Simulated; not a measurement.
# Ce2Zn4Mg2, PBE +U: a self-consistent calculation at fixed positions

Program: an electronic-structure code (development build), plane waves with its own PAW datasets. The cell matches entry 2214423 of the Crystallography Open Database, at 0.960 times its volume per atom.

## Input

Lengths are in Å, energies in eV and positions fractional. Keys for the starting density, mixing and convergence are left out.

```yaml
crystal:
  lattice:
    - [3.4707526, 3.4707526, 6.94150521]
    - [-3.4707526, 3.4707526, 0.0]
    - [3.4707526, 3.4707526, 0.0]
  atoms:
    - { symbol: Ce, position: [0.0, 0.0, 0.0], spin: 1.0 }
    - { symbol: Ce, position: [0.5, 0.5, 0.0], spin: -1.0 }
    - { symbol: Zn, position: [0.25, 0.0, 0.25] }
    - { symbol: Zn, position: [0.75, 0.5, 0.25] }
    - { symbol: Zn, position: [0.25, 0.5, 0.75] }
    - { symbol: Zn, position: [0.75, 0.0, 0.75] }
    - { symbol: Mg, position: [0.0, 0.5, 0.5] }
    - { symbol: Mg, position: [0.5, 0.0, 0.5] }
kpoints:
  mp_grid: { grid: [3, 4, 5], shift: [0.0, 0.5, 0.0] }
magnetization:
  spin_polarized: true
scf:
  occupations: { method: fermi_dirac }
hamiltonian:
  pseudopotentials: { kind: paw }
  xc: pbe
  hubbard:
    projectors: all-electron-ortho-atomic
    sites: [{ species: Ce, l: f, u_eff: 3.55 }]
basis:
  ecutwfc: 420
```

## Result

- Free energy: -30276.1897 eV per cell, -3784.5237 eV per atom (its zero depends on the PAW datasets)
- Energy extrapolated to zero smearing: -30276.1339 eV per cell
- Valence electrons: 92
- k-points at the start of the run: 16
- Spin: collinear
- Total spin moment of the cell: about 0.0 μB

Electrons near each atom are the smooth valence density's integral over a sphere (radii in Å: Ce 1.40, Zn 1.40, Mg 1.40). The spheres may overlap, only waves up to 11 Å⁻¹ are summed, and the values aren't ionic charges. The spin moments are the program's own, from other spheres that don't overlap.

| Atom | Electrons | Spin moment, μB |
|---|---|---|
| Ce 1 | 9.38 | 0.97 |
| Ce 2 | 9.38 | -0.97 |
| Zn 3 | 11.22 | 0.00 |
| Zn 4 | 11.22 | 0.00 |
| Zn 5 | 11.22 | 0.00 |
| Zn 6 | 11.22 | 0.00 |
| Mg 7 | 8.92 | 0.00 |
| Mg 8 | 8.92 | 0.00 |

Long-wave Fourier components of the smooth valence density, as its integral over the cell times exp(-iG·r), in electrons:

| h k l | d, Å | Re | Im |
|---|---|---|---|
| 0 0 1 | 4.008 | -2.46 | 0.00 |
| 1 1 0 | 4.008 | -2.47 | 0.00 |
| 1 -1 0 | 4.008 | -2.47 | 0.00 |
| 2 0 1 | 4.008 | -2.46 | 0.00 |
| 2 0 0 | 3.471 | -9.95 | 0.00 |
| 1 1 1 | 3.471 | -9.96 | 0.00 |
| 1 -1 1 | 3.471 | -9.96 | 0.00 |
| 3 1 1 | 2.454 | 48.5 | 0.00 |
| 3 -1 1 | 2.454 | 48.5 | 0.00 |
| 1 1 -1 | 2.454 | 48.5 | 0.00 |
| 1 -1 -1 | 2.454 | 48.5 | 0.00 |
| 2 0 2 | 2.454 | 48.5 | 0.00 |
| 0 2 0 | 2.454 | 48.5 | 0.00 |
| 4 0 1 | 2.093 | -8.05 | 0.00 |

This state isn't known to be the ground state. An open f shell has many self-consistent states, and a run often ends in a higher one.
